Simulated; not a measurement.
# Mg2Mo2N4, LDA: a self-consistent calculation at fixed positions

Program: an electronic-structure code (development build), plane waves with its own PAW datasets. The cell is strained, with displaced atoms. It was generated, and needn't be a real material.

## Input

Lengths are in Å, energies in eV and positions fractional. Keys for the starting density, mixing and convergence are left out.

```yaml
crystal:
  lattice:
    - [2.965466, 0.042512, -0.00148]
    - [-1.445912, 2.537792, -0.0075]
    - [-0.005365, -0.034485, 10.76259]
  atoms:
    - { symbol: Mg, position: [0.014509, 0.929454, 0.011252] }
    - { symbol: Mg, position: [0.993743, 0.94797, 0.514] }
    - { symbol: Mo, position: [0.299264, 0.639981, 0.768265], spin: 2, spin_axis: [0.44691, 0.00355, 0.89457] }
    - { symbol: Mo, position: [0.661551, 0.314606, 0.243855], spin: 2, spin_axis: [0.44743, 0.00927, -0.89427] }
    - { symbol: "N", position: [0.397339, 0.754779, 0.137981] }
    - { symbol: "N", position: [0.643666, 0.370965, 0.637502] }
    - { symbol: "N", position: [0.294504, 0.579218, 0.370792] }
    - { symbol: "N", position: [0.64874, 0.273269, 0.859012] }
kpoints:
  mp_grid: { grid: [7, 7, 2], shift: [0.0, 0.5, 0.0] }
magnetization:
  noncollinear: true
  spin_orbit: false
scf:
  occupations: { method: fermi_dirac, width: 0.0129 }
hamiltonian:
  pseudopotentials: { kind: paw }
  xc: lda
basis:
  ecutwfc: 420
```

## Result

- Free energy: -14990.0844 eV per cell, -1873.7605 eV per atom (its zero depends on the PAW datasets)
- Energy extrapolated to zero smearing: -14990.0841 eV per cell
- Valence electrons: 68
- k-points at the start of the run: 50
- Spin: spinor wavefunctions, with every site's spin moment under 0.01 μB

Electrons near each atom are the smooth valence density's integral over a sphere (radii in Å: Mg 1.40, Mo 1.40, N 1.02). The spheres may overlap, only waves up to 11 Å⁻¹ are summed, and the values aren't ionic charges.

| Atom | Electrons |
|---|---|
| Mg 1 | 9.53 |
| Mg 2 | 9.51 |
| Mo 3 | 13.50 |
| Mo 4 | 13.38 |
| N 5 | 5.19 |
| N 6 | 4.91 |
| N 7 | 4.86 |
| N 8 | 5.20 |

Long-wave Fourier components of the smooth valence density, as the integral over the cell of the density times exp(-iG·r), in electrons:

| h k l | d, Å | Re | Im |
|---|---|---|---|
| 0 0 1 | 10.762 | 1.73 | 0.32 |
| 0 0 2 | 5.381 | -7.72 | -1.04 |
| 0 0 3 | 3.587 | -4.47 | 0.18 |
| 0 0 4 | 2.691 | 13.7 | -5.80 |
| 1 0 0 | 2.598 | 0.94 | -0.94 |
| 0 1 0 | 2.558 | 0.68 | 3.36 |
| 1 -1 0 | 2.534 | 0.00 | -4.93 |
| 1 0 -1 | 2.527 | -5.60 | -1.72 |
| 1 0 1 | 2.523 | 3.00 | 0.60 |
| 0 1 -1 | 2.493 | 5.43 | 2.99 |
| 0 1 1 | 2.485 | -1.40 | 0.09 |
| 1 -1 1 | 2.468 | -5.74 | -0.65 |
| 1 -1 -1 | 2.465 | -0.16 | -1.25 |
| 1 0 -2 | 2.343 | 15.5 | 0.47 |

This state isn't known to be the ground state.
